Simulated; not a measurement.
# Sb4Ru3, PBE: a self-consistent calculation at fixed positions

Program: an electronic-structure code (development build), plane waves with its own PAW datasets. The cell is a crystal's, with a point defect. It was generated, and needn't be a real material.

## Input

Lengths are in Å, energies in eV and positions fractional. Keys for the starting density, mixing and convergence are left out.

```yaml
crystal:
  lattice:
    - [4.479226, -0.174228, 0.044998]
    - [-0.309163, 7.625296, -0.227703]
    - [0.060169, -0.175381, 5.570858]
  atoms:
    - { symbol: Sb, position: [0.279092, 0.208455, 0.167029] }
    - { symbol: Sb, position: [0.772721, 0.31255, 0.628709] }
    - { symbol: Sb, position: [0.691362, 0.806036, 0.870722] }
    - { symbol: Sb, position: [0.295786, 0.701597, 0.380058] }
    - { symbol: Ru, position: [0.285927, 0.041289, 0.647307] }
    - { symbol: Ru, position: [0.698543, 0.449998, 0.119504] }
    - { symbol: Ru, position: [0.280073, 0.49027, 0.883186] }
kpoints:
  mp_grid: { grid: [4, 3, 3], shift: [0.5, 0.0, 0.0] }
magnetization:
  spin_polarized: false
scf:
  occupations: { method: fermi_dirac }
  lower_state_search: "off"
hamiltonian:
  pseudopotentials: { kind: paw }
  xc: pbe
basis:
  ecutwfc: 420
```

## Result

- Free energy: -43569.6973 eV per cell, -6224.2425 eV per atom (its zero depends on the PAW datasets)
- Energy extrapolated to zero smearing: -43569.5492 eV per cell
- Valence electrons: 108
- k-points at the start of the run: 18
- Spin: not polarised

Electrons near each atom are the smooth valence density's integral over a sphere (radii in Å: Sb 1.40, Ru 1.40). The spheres may overlap, only waves up to 11 Å⁻¹ are summed, and the values aren't ionic charges.

| Atom | Electrons |
|---|---|
| Sb 1 | 13.02 |
| Sb 2 | 12.95 |
| Sb 3 | 12.87 |
| Sb 4 | 12.86 |
| Ru 5 | 14.72 |
| Ru 6 | 15.10 |
| Ru 7 | 15.03 |

Long-wave Fourier components of the smooth valence density, as its integral over the cell times exp(-iG·r), in electrons:

| h k l | d, Å | Re | Im |
|---|---|---|---|
| 0 1 0 | 7.597 | -15.4 | -9.17 |
| 0 0 1 | 5.562 | 8.97 | 9.47 |
| 0 1 -1 | 4.622 | -14.0 | -9.36 |
| 1 0 0 | 4.468 | -17.1 | -12.9 |
| 0 1 1 | 4.365 | -17.3 | 8.59 |
| 1 -1 0 | 3.990 | 1.91 | -6.44 |
| 0 2 0 | 3.799 | -2.20 | 5.47 |
| 1 1 0 | 3.726 | 1.56 | -13.9 |
| 1 0 1 | 3.513 | -10.9 | 8.56 |
| 1 0 -1 | 3.454 | 1.15 | 6.62 |
| 1 -1 1 | 3.317 | 14.8 | 4.56 |
| 0 2 -1 | 3.229 | 18.9 | -0.96 |
| 1 -1 -1 | 3.173 | 30.5 | 7.60 |
| 1 1 -1 | 3.117 | -12.6 | 15.7 |

This state isn't known to be the ground state.
